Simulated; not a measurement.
# Li2Bi2F12, r2SCAN: a self-consistent calculation at fixed positions

Program: an electronic-structure code (development build), plane waves with its own PAW datasets. The cell is a slab in vacuum. It was generated, and needn't be a real material.

## Input

Lengths are in Å, energies in eV and positions fractional. Keys for the starting density, mixing and convergence are left out.

```yaml
crystal:
  lattice:
    - [5.458992, 0.0, 0.0]
    - [-2.344918, -4.726238, 0.0]
    - [0.0, 0.0, 24.74973701]
  atoms:
    - { symbol: Li, position: [0.434952, 0.614165, 0.35516684] }
    - { symbol: Li, position: [0.195821, 0.937798, 0.53319269] }
    - { symbol: Bi, position: [0.801967, 0.213785, 0.44243256] }
    - { symbol: Bi, position: [0.560234, 0.610729, 0.62414484] }
    - { symbol: F, position: [0.255558, 0.869351, 0.34343799] }
    - { symbol: F, position: [0.967028, 0.233743, 0.51898499] }
    - { symbol: F, position: [0.074787, 0.667927, 0.44421536] }
    - { symbol: F, position: [0.806137, 0.015318, 0.62179758] }
    - { symbol: F, position: [0.082774, 0.20269, 0.41072553] }
    - { symbol: F, position: [0.876221, 0.588355, 0.58852543] }
    - { symbol: F, position: [0.679773, 0.316198, 0.3715571] }
    - { symbol: F, position: [0.449703, 0.663944, 0.55140795] }
    - { symbol: F, position: [0.608755, 0.876696, 0.42975356] }
    - { symbol: F, position: [0.363971, 0.230456, 0.6138222] }
    - { symbol: F, position: [0.540718, 0.298241, 0.47646368] }
    - { symbol: F, position: [0.295306, 0.684619, 0.65656201] }
kpoints:
  mp_grid: { grid: [4, 4, 1], shift: [0.0, 0.0, 0.0] }
magnetization:
  spin_polarized: false
scf:
  occupations: { method: fermi_dirac }
  lower_state_search: "off"
hamiltonian:
  pseudopotentials: { kind: paw }
  xc: r2scan
efield:
  axis: 3
  dipole_correction: true
  amplitude: -0.212
basis:
  ecutwfc: 500
```

## Result

- Free energy: -34941.6577 eV per cell, -2183.8536 eV per atom (its zero depends on the PAW datasets)
- Energy extrapolated to zero smearing: -34941.5419 eV per cell
- Valence electrons: 120
- k-points at the start of the run: 10
- Spin: not polarised

Electrons near each atom are the smooth valence density's integral over a sphere (radii in Å: Li 1.40, Bi 1.40, F 0.96). The spheres may overlap, only waves up to 11 Å⁻¹ are summed, and the values aren't ionic charges.

| Atom | Electrons |
|---|---|
| Li 1 | 2.41 |
| Li 2 | 2.24 |
| Bi 3 | 14.71 |
| Bi 4 | 13.83 |
| F 5 | 6.53 |
| F 6 | 6.70 |
| F 7 | 6.67 |
| F 8 | 6.72 |
| F 9 | 6.90 |
| F 10 | 6.72 |
| F 11 | 6.72 |
| F 12 | 6.76 |
| F 13 | 7.05 |
| F 14 | 6.82 |
| F 15 | 6.79 |
| F 16 | 6.79 |

Long-wave Fourier components of the smooth valence density, as the integral over the cell of the density times exp(-iG·r), in electrons:

| h k l | d, Å | Re | Im |
|---|---|---|---|
| 0 0 1 | 24.750 | -97.1 | 4.41 |
| 0 0 2 | 12.375 | 43.0 | -4.02 |
| 0 0 3 | 8.250 | 10.0 | -2.76 |
| 0 0 4 | 6.187 | -35.4 | 13.1 |
| 0 0 5 | 4.950 | 29.5 | -21.7 |
| 1 0 0 | 4.890 | -9.60 | 9.24 |
| 1 0 1 | 4.797 | 5.90 | -18.6 |
| 1 0 -1 | 4.797 | 4.24 | -2.87 |
| 0 1 0 | 4.726 | -5.79 | -3.27 |
| 0 1 1 | 4.642 | -6.68 | -2.53 |
| 0 1 -1 | 4.642 | 15.8 | 16.1 |
| 1 -1 0 | 4.558 | -8.27 | 12.2 |
| 1 0 2 | 4.548 | 2.34 | 24.0 |
| 1 0 -2 | 4.548 | 7.50 | 0.57 |

This state isn't known to be the ground state.
